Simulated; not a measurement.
# Ba3Rb2Sb4, a composed functional: a self-consistent calculation at fixed positions

Program: an electronic-structure code (development build), plane waves with its own PAW datasets. The cell is a known structure type with other elements put in, at an estimated volume. It was generated, and needn't be a real material.

## Input

Lengths are in Å, energies in eV and positions fractional. Keys for the starting density, mixing and convergence are left out.

```yaml
crystal:
  lattice:
    - [0.0, 5.168567, 0.0]
    - [9.469122, -2.584283, 0.0]
    - [3.084628, 0.0, -7.553381]
  atoms:
    - { symbol: Ba, position: [0.14194, 0.28388, 0.40969] }
    - { symbol: Ba, position: [0.85806, 0.71612, 0.59031] }
    - { symbol: Ba, position: [0.0, 0.0, 0.0] }
    - { symbol: Rb, position: [0.33167, 0.66334, 0.97174] }
    - { symbol: Rb, position: [0.66833, 0.33666, 0.02826] }
    - { symbol: Sb, position: [0.20771, 0.41542, 0.80346] }
    - { symbol: Sb, position: [0.79229, 0.58458, 0.19654] }
    - { symbol: Sb, position: [0.49775, 0.9955, 0.68486] }
    - { symbol: Sb, position: [0.50225, 0.0045, 0.31514] }
kpoints:
  mp_grid: { grid: [2, 1, 2], shift: [0, 0, 0] }
magnetization:
  spin_polarized: false
scf:
  occupations: { method: gaussian, width: 0.2724 }
hamiltonian:
  pseudopotentials: { kind: paw }
  xc: { exchange: pbesol, correlation: pbesol, exx: { coeff: 0.316 } }
basis:
  ecutwfc: 420
```

## Result

The hybrid ran on the mesh above. Its free energy and density were then corrected to a 4×2×3 mesh, by adding the change that a PBEsol run showed between the two meshes.

- Free energy: -49932.8375 eV per cell, -5548.0931 eV per atom (its zero depends on the PAW datasets)
- Valence electrons: 108
- k-points at the start of the run: 4
- Spin: not polarised

Electrons near each atom are the smooth valence density's integral over a sphere (radii in Å: Ba 1.40, Rb 1.40, Sb 1.40). The spheres may overlap, only waves up to 11 Å⁻¹ are summed, and the values aren't ionic charges.

| Atom | Electrons |
|---|---|
| Ba 1 | 7.28 |
| Ba 2 | 7.28 |
| Ba 3 | 7.31 |
| Rb 4 | 7.60 |
| Rb 5 | 7.60 |
| Sb 6 | 13.16 |
| Sb 7 | 13.16 |
| Sb 8 | 13.09 |
| Sb 9 | 13.09 |

Long-wave Fourier components of the smooth valence density, as its integral over the cell times exp(-iG·r), in electrons:

| h k l | d, Å | Re | Im |
|---|---|---|---|
| 0 1 0 | 8.766 | 0.24 | 0.00 |
| 0 0 1 | 7.553 | 7.70 | 0.00 |
| 0 1 1 | 7.232 | -13.8 | 0.00 |
| 1 0 0 | 4.958 | -9.76 | 0.00 |
| 1 -1 0 | 4.958 | -9.77 | 0.00 |
| 0 1 -1 | 4.882 | -17.3 | 0.00 |
| 0 2 1 | 4.625 | -12.6 | 0.00 |
| 0 2 0 | 4.383 | 23.8 | 0.00 |
| 1 -1 -1 | 4.364 | 23.7 | 0.00 |
| 1 0 1 | 4.364 | 23.7 | 0.00 |
| 0 1 2 | 4.073 | 11.5 | 0.00 |
| 1 0 -1 | 3.955 | -12.6 | 0.00 |
| 1 -1 1 | 3.955 | -12.6 | 0.00 |
| 1 1 0 | 3.872 | -29.5 | 0.00 |

This state isn't known to be the ground state.
